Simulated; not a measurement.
# Na4Au4, r2SCAN: a self-consistent calculation at fixed positions

Program: an electronic-structure code (development build), plane waves with its own PAW datasets. The cell is a known structure type with other elements put in, at an estimated volume. It was generated, and needn't be a real material.

## Input

Lengths are in Å, energies in eV and positions fractional. Keys for the starting density, mixing and convergence are left out.

```yaml
crystal:
  lattice:
    - [3.394433, 5.094011, 0.0]
    - [3.394433, -5.094011, 0.0]
    - [0.0, 0.0, -4.919332]
  atoms:
    - { symbol: Na, position: [0.368, 0.632, 0.75] }
    - { symbol: Na, position: [0.632, 0.368, 0.25] }
    - { symbol: Au, position: [0.3, 0.124, 0.75] }
    - { symbol: Au, position: [0.7, 0.876, 0.25] }
    - { symbol: Au, position: [0.124, 0.3, 0.25] }
    - { symbol: Au, position: [0.876, 0.7, 0.75] }
    - { symbol: Na, position: [0.814, 0.186, 0.75] }
    - { symbol: Na, position: [0.186, 0.814, 0.25] }
kpoints:
  mp_grid: { grid: [3, 3, 4], shift: [0.5, 0.5, 0.5] }
magnetization:
  spin_polarized: false
scf:
  occupations: { method: cold, width: 0.0127 }
  lower_state_search: "off"
hamiltonian:
  pseudopotentials: { kind: paw }
  xc: r2scan
basis:
  ecutwfc: 500
```

## Result

- Free energy: -58610.6955 eV per cell, -7326.3369 eV per atom (its zero depends on the PAW datasets)
- Energy extrapolated to zero smearing: -58610.6954 eV per cell
- Valence electrons: 112
- k-points at the start of the run: 8
- Spin: not polarised

Electrons near each atom are the smooth valence density's integral over a sphere (radii in Å: Na 1.40, Au 1.40). The spheres may overlap, only waves up to 11 Å⁻¹ are summed, and the values aren't ionic charges.

| Atom | Electrons |
|---|---|
| Na 1 | 8.30 |
| Na 2 | 8.30 |
| Au 3 | 17.81 |
| Au 4 | 17.81 |
| Au 5 | 17.81 |
| Au 6 | 17.81 |
| Na 7 | 8.35 |
| Na 8 | 8.35 |

Long-wave Fourier components of the smooth valence density, as its integral over the cell times exp(-iG·r), in electrons:

| h k l | d, Å | Re | Im |
|---|---|---|---|
| 0 1 0 | 5.649 | 8.69 | 0.00 |
| 1 0 0 | 5.649 | 8.69 | 0.00 |
| 1 -1 0 | 5.094 | 16.3 | 0.00 |
| 0 1 1 | 3.710 | -4.17 | 0.00 |
| 0 1 -1 | 3.710 | 4.17 | 0.00 |
| 1 0 1 | 3.710 | 4.17 | 0.00 |
| 1 0 -1 | 3.710 | -4.17 | 0.00 |
| 1 -1 1 | 3.539 | 23.6 | 0.00 |
| 1 -1 -1 | 3.539 | -23.6 | 0.00 |
| 1 1 0 | 3.394 | -18.4 | 0.00 |
| 1 -2 0 | 3.037 | -2.92 | 0.00 |
| 2 -1 0 | 3.037 | -2.92 | 0.00 |
| 0 2 0 | 2.825 | -27.7 | 0.00 |
| 2 0 0 | 2.825 | -27.7 | 0.00 |

This state isn't known to be the ground state.
